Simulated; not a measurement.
# Ca2In4P4, a composed functional: a self-consistent calculation at fixed positions

Program: an electronic-structure code (development build), plane waves with its own PAW datasets. The cell matches entry 2017323 of the Crystallography Open Database, at 1.030 times its volume per atom.

## Input

Lengths are in Å, energies in eV and positions fractional. Keys for the starting density, mixing and convergence are left out.

```yaml
crystal:
  lattice:
    - [2.031239, 3.518205, 0.0]
    - [-2.031239, 3.518205, 0.0]
    - [0.0, 0.0, 17.583196]
  atoms:
    - { symbol: Ca, position: [0.0, 0.0, 0.5] }
    - { symbol: Ca, position: [0.0, 0.0, 0.0] }
    - { symbol: In, position: [0.6667, 0.6666, 0.32934] }
    - { symbol: In, position: [0.3334, 0.3333, 0.82934] }
    - { symbol: In, position: [0.6667, 0.6666, 0.17066] }
    - { symbol: In, position: [0.3333, 0.3333, 0.67066] }
    - { symbol: P, position: [0.3333, 0.3334, 0.39679] }
    - { symbol: P, position: [0.6666, 0.6667, 0.89679] }
    - { symbol: P, position: [0.3333, 0.3334, 0.10321] }
    - { symbol: P, position: [0.6667, 0.6667, 0.60321] }
kpoints:
  mp_grid: { grid: [3, 3, 1], shift: [0, 0, 0] }
magnetization:
  spin_polarized: false
scf:
  occupations: { method: fermi_dirac }
hamiltonian:
  pseudopotentials: { kind: paw }
  xc:
    exchange: pbe
    correlation: pbe
    exx: { coeff: 0.443, omega: 0.124 }
basis:
  ecutwfc: 420
```

## Result

The hybrid ran on the mesh above. Its free energy and density were then corrected to a 5×5×1 mesh, by adding the change that a PBE run showed between the two meshes.

- Free energy: -29089.6380 eV per cell, -2908.9638 eV per atom (its zero depends on the PAW datasets)
- Valence electrons: 92
- k-points at the start of the run: 4
- Spin: not polarised

Electrons near each atom are the smooth valence density's integral over a sphere (radii in Å: Ca 1.40, In 1.40, P 1.39). The spheres may overlap, only waves up to 11 Å⁻¹ are summed, and the values aren't ionic charges.

| Atom | Electrons |
|---|---|
| Ca 1 | 8.37 |
| Ca 2 | 8.37 |
| In 3 | 11.45 |
| In 4 | 11.45 |
| In 5 | 11.45 |
| In 6 | 11.45 |
| P 7 | 4.58 |
| P 8 | 4.58 |
| P 9 | 4.58 |
| P 10 | 4.58 |

Long-wave Fourier components of the smooth valence density, as its integral over the cell times exp(-iG·r), in electrons:

| h k l | d, Å | Re | Im |
|---|---|---|---|
| 0 0 2 | 8.792 | -3.06 | 0.00 |
| 0 0 4 | 4.396 | -12.4 | 0.00 |
| 0 1 0 | 3.518 | -9.71 | 0.00 |
| 1 0 0 | 3.518 | -9.71 | 0.00 |
| 1 1 0 | 3.518 | -9.71 | 0.00 |
| 0 1 1 | 3.450 | 20.7 | 0.01 |
| 0 1 -1 | 3.450 | -20.7 | -0.01 |
| 1 0 1 | 3.450 | 20.7 | 0.00 |
| 1 0 -1 | 3.450 | -20.7 | 0.01 |
| 1 1 1 | 3.450 | -20.7 | 0.00 |
| 1 1 -1 | 3.450 | 20.7 | 0.01 |
| 0 1 2 | 3.266 | 19.6 | 0.00 |
| 0 1 -2 | 3.266 | 19.6 | 0.00 |
| 1 0 2 | 3.266 | 19.6 | -0.01 |

This state isn't known to be the ground state.
